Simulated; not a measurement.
# Si2Ni2Ho, PBE: a self-consistent calculation at fixed positions

Program: an electronic-structure code (development build), plane waves with its own PAW datasets. The cell is a known structure type with other elements put in, then strained and with its atoms displaced. It was generated, and needn't be a real material.

## Input

Lengths are in Å, energies in eV and positions fractional. Keys for the starting density, mixing and convergence are left out.

```yaml
crystal:
  lattice:
    - [0.044633, 3.91556, 0.021706]
    - [3.974372, 0.044633, 0.014198]
    - [1.992865, 1.954661, -4.615289]
  atoms:
    - { symbol: Si, position: [0.413688, 0.431287, 0.186445] }
    - { symbol: Si, position: [0.585748, 0.610226, 0.740489] }
    - { symbol: Ni, position: [0.79897, 0.297673, 0.478168] }
    - { symbol: Ni, position: [0.304494, 0.712631, 0.493741] }
    - { symbol: Ho, position: [0.967134, 0.024005, 0.976881] }
kpoints:
  mp_grid: { grid: [5, 5, 4], shift: [0.5, 0.5, 0.5] }
magnetization:
  spin_polarized: false
scf:
  occupations: { method: fermi_dirac }
  lower_state_search: "off"
hamiltonian:
  pseudopotentials: { kind: paw }
  xc: pbe
basis:
  ecutwfc: 420
```

## Result

- Free energy: -24270.0749 eV per cell, -4854.0150 eV per atom (its zero depends on the PAW datasets)
- Energy extrapolated to zero smearing: -24269.7174 eV per cell
- Valence electrons: 65
- k-points at the start of the run: 50
- Spin: not polarised

Electrons near each atom are the smooth valence density's integral over a sphere (radii in Å: Si 1.40, Ni 1.38, Ho 1.40). The spheres may overlap, only waves up to 11 Å⁻¹ are summed, and the values aren't ionic charges.

| Atom | Electrons |
|---|---|
| Si 1 | 3.96 |
| Si 2 | 4.51 |
| Ni 3 | 18.03 |
| Ni 4 | 18.19 |
| Ho 5 | 19.10 |

Long-wave Fourier components of the smooth valence density, as the integral over the cell of the density times exp(-iG·r), in electrons:

| h k l | d, Å | Re | Im |
|---|---|---|---|
| 0 0 1 | 4.633 | -13.9 | -0.12 |
| 0 1 0 | 3.661 | 4.33 | -1.66 |
| 0 1 1 | 3.643 | 19.4 | 0.02 |
| 1 0 0 | 3.620 | 11.4 | 3.30 |
| 1 0 1 | 3.592 | 14.0 | 4.27 |
| 1 1 1 | 2.821 | -10.5 | 9.74 |
| 1 -1 0 | 2.758 | -10.4 | 12.0 |
| 0 1 -1 | 2.447 | 18.9 | -4.39 |
| 1 0 -1 | 2.438 | 11.1 | 1.00 |
| 0 1 2 | 2.430 | 7.84 | 1.20 |
| 1 1 0 | 2.423 | 33.8 | -7.66 |
| 1 0 2 | 2.412 | 7.70 | 6.14 |
| 1 1 2 | 2.396 | 33.8 | -0.52 |
| 1 -1 -1 | 2.373 | 32.6 | -6.29 |

This state isn't known to be the ground state. Spin polarisation was switched off, and a magnetic state may lie much lower.
